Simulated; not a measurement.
# Ag2Cl6Cs2, r2SCAN: a self-consistent calculation at fixed positions

Program: an electronic-structure code (development build), plane waves with its own PAW datasets. The cell is a known structure type with other elements put in, at an estimated volume. It was generated, and needn't be a real material.

## Input

Lengths are in Å, energies in eV and positions fractional. Keys for the starting density, mixing and convergence are left out.

```yaml
crystal:
  lattice:
    - [3.743291, 6.483569, 0.0]
    - [-3.743291, 6.483569, 0.0]
    - [0.0, 0.0, 6.406542]
  atoms:
    - { symbol: Ag, position: [0.0, 0.0, 0.0] }
    - { symbol: Ag, position: [0.0, 0.0, 0.5] }
    - { symbol: Cl, position: [0.153, 0.153, 0.25] }
    - { symbol: Cl, position: [0.847, 0.306, 0.75] }
    - { symbol: Cl, position: [0.694, 0.153, 0.25] }
    - { symbol: Cl, position: [0.847, 0.847, 0.75] }
    - { symbol: Cl, position: [0.153, 0.694, 0.25] }
    - { symbol: Cl, position: [0.306, 0.847, 0.75] }
    - { symbol: Cs, position: [0.3333, 0.3334, 0.75] }
    - { symbol: Cs, position: [0.6666, 0.6667, 0.25] }
kpoints:
  mp_grid: { grid: [3, 3, 3], shift: [0.0, 0.0, 0.0] }
magnetization:
  spin_polarized: false
scf:
  occupations: { method: fermi_dirac }
  lower_state_search: "off"
hamiltonian:
  pseudopotentials: { kind: paw }
  xc: r2scan
basis:
  ecutwfc: 500
```

## Result

- Free energy: -33093.1834 eV per cell, -3309.3183 eV per atom (its zero depends on the PAW datasets)
- Energy extrapolated to zero smearing: -33093.0200 eV per cell
- Valence electrons: 98
- k-points at the start of the run: 8
- Spin: not polarised

Electrons near each atom are the smooth valence density's integral over a sphere (radii in Å: Ag 1.40, Cl 1.28, Cs 1.40). The spheres may overlap, only waves up to 11 Å⁻¹ are summed, and the values aren't ionic charges.

| Atom | Electrons |
|---|---|
| Ag 1 | 17.99 |
| Ag 2 | 17.99 |
| Cl 3 | 6.20 |
| Cl 4 | 6.20 |
| Cl 5 | 6.20 |
| Cl 6 | 6.20 |
| Cl 7 | 6.20 |
| Cl 8 | 6.20 |
| Cs 9 | 6.67 |
| Cs 10 | 6.67 |

Long-wave Fourier components of the smooth valence density, as its integral over the cell times exp(-iG·r), in electrons:

| h k l | d, Å | Re | Im |
|---|---|---|---|
| 1 0 0 | 6.484 | 37.2 | 0.00 |
| 0 1 0 | 6.484 | 37.2 | 0.00 |
| 1 1 0 | 6.484 | 37.2 | 0.00 |
| 1 0 1 | 4.557 | 1.84 | 0.00 |
| 1 0 -1 | 4.557 | -1.84 | 0.00 |
| 0 1 1 | 4.557 | 1.84 | 0.00 |
| 0 1 -1 | 4.557 | -1.84 | 0.00 |
| 1 1 1 | 4.557 | -1.84 | 0.00 |
| 1 1 -1 | 4.557 | 1.84 | 0.00 |
| 1 -1 0 | 3.743 | 28.6 | 0.01 |
| 1 2 0 | 3.743 | 28.6 | 0.00 |
| 2 1 0 | 3.743 | 28.6 | 0.00 |
| 2 0 0 | 3.242 | 11.7 | 0.00 |
| 0 2 0 | 3.242 | 11.7 | 0.00 |

This state isn't known to be the ground state.
